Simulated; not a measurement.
# In4Bi2, PBE: a self-consistent calculation at fixed positions

Program: an electronic-structure code (development build), plane waves with its own PAW datasets. The cell is strained, with displaced atoms. It was generated, and needn't be a real material.

## Input

Lengths are in Å, energies in eV and positions fractional. Keys for the starting density, mixing and convergence are left out.

```yaml
crystal:
  lattice:
    - [5.565176, -0.000242, 0.00528]
    - [-2.782797, 4.832121, -0.018976]
    - [0.006306, -0.022529, 6.640607]
  atoms:
    - { symbol: In, position: [0.017459, 0.978909, 0.014333] }
    - { symbol: In, position: [0.943137, 0.943984, 0.490329] }
    - { symbol: In, position: [0.258824, 0.616505, 0.759213] }
    - { symbol: In, position: [0.648322, 0.381227, 0.243698] }
    - { symbol: Bi, position: [0.366897, 0.664149, 0.232862] }
    - { symbol: Bi, position: [0.662623, 0.313348, 0.720366] }
kpoints:
  mp_grid: { grid: [4, 4, 3], shift: [0.5, 0.5, 0.0] }
magnetization:
  spin_polarized: false
scf:
  occupations: { method: fermi_dirac }
  lower_state_search: "off"
hamiltonian:
  pseudopotentials: { kind: paw }
  xc: pbe
basis:
  ecutwfc: 420
```

## Result

- Free energy: -47183.8613 eV per cell, -7863.9769 eV per atom (its zero depends on the PAW datasets)
- Energy extrapolated to zero smearing: -47183.8171 eV per cell
- Valence electrons: 82
- k-points at the start of the run: 24
- Spin: not polarised

Electrons near each atom are the smooth valence density's integral over a sphere (radii in Å: In 1.40, Bi 1.40). The spheres may overlap, only waves up to 11 Å⁻¹ are summed, and the values aren't ionic charges.

| Atom | Electrons |
|---|---|
| In 1 | 11.32 |
| In 2 | 11.33 |
| In 3 | 11.36 |
| In 4 | 11.42 |
| Bi 5 | 12.85 |
| Bi 6 | 12.81 |

Long-wave Fourier components of the smooth valence density, as its integral over the cell times exp(-iG·r), in electrons:

| h k l | d, Å | Re | Im |
|---|---|---|---|
| 0 0 1 | 6.641 | 0.08 | -1.86 |
| 0 1 0 | 4.832 | -5.67 | 4.02 |
| 1 -1 0 | 4.823 | 2.63 | -2.93 |
| 1 0 0 | 4.822 | -0.54 | 1.73 |
| 0 1 -1 | 3.920 | -5.63 | 0.92 |
| 1 -1 1 | 3.912 | 1.19 | -8.57 |
| 1 0 -1 | 3.905 | -0.31 | -11.9 |
| 1 0 1 | 3.899 | 1.28 | -1.65 |
| 0 1 1 | 3.894 | 5.52 | 0.68 |
| 1 -1 -1 | 3.893 | -0.95 | 9.24 |
| 0 0 2 | 3.320 | -16.8 | -5.21 |
| 1 -2 0 | 2.788 | 39.5 | -4.84 |
| 1 1 0 | 2.788 | 38.5 | 8.07 |
| 2 -1 0 | 2.783 | 38.7 | 4.09 |

This state isn't known to be the ground state.
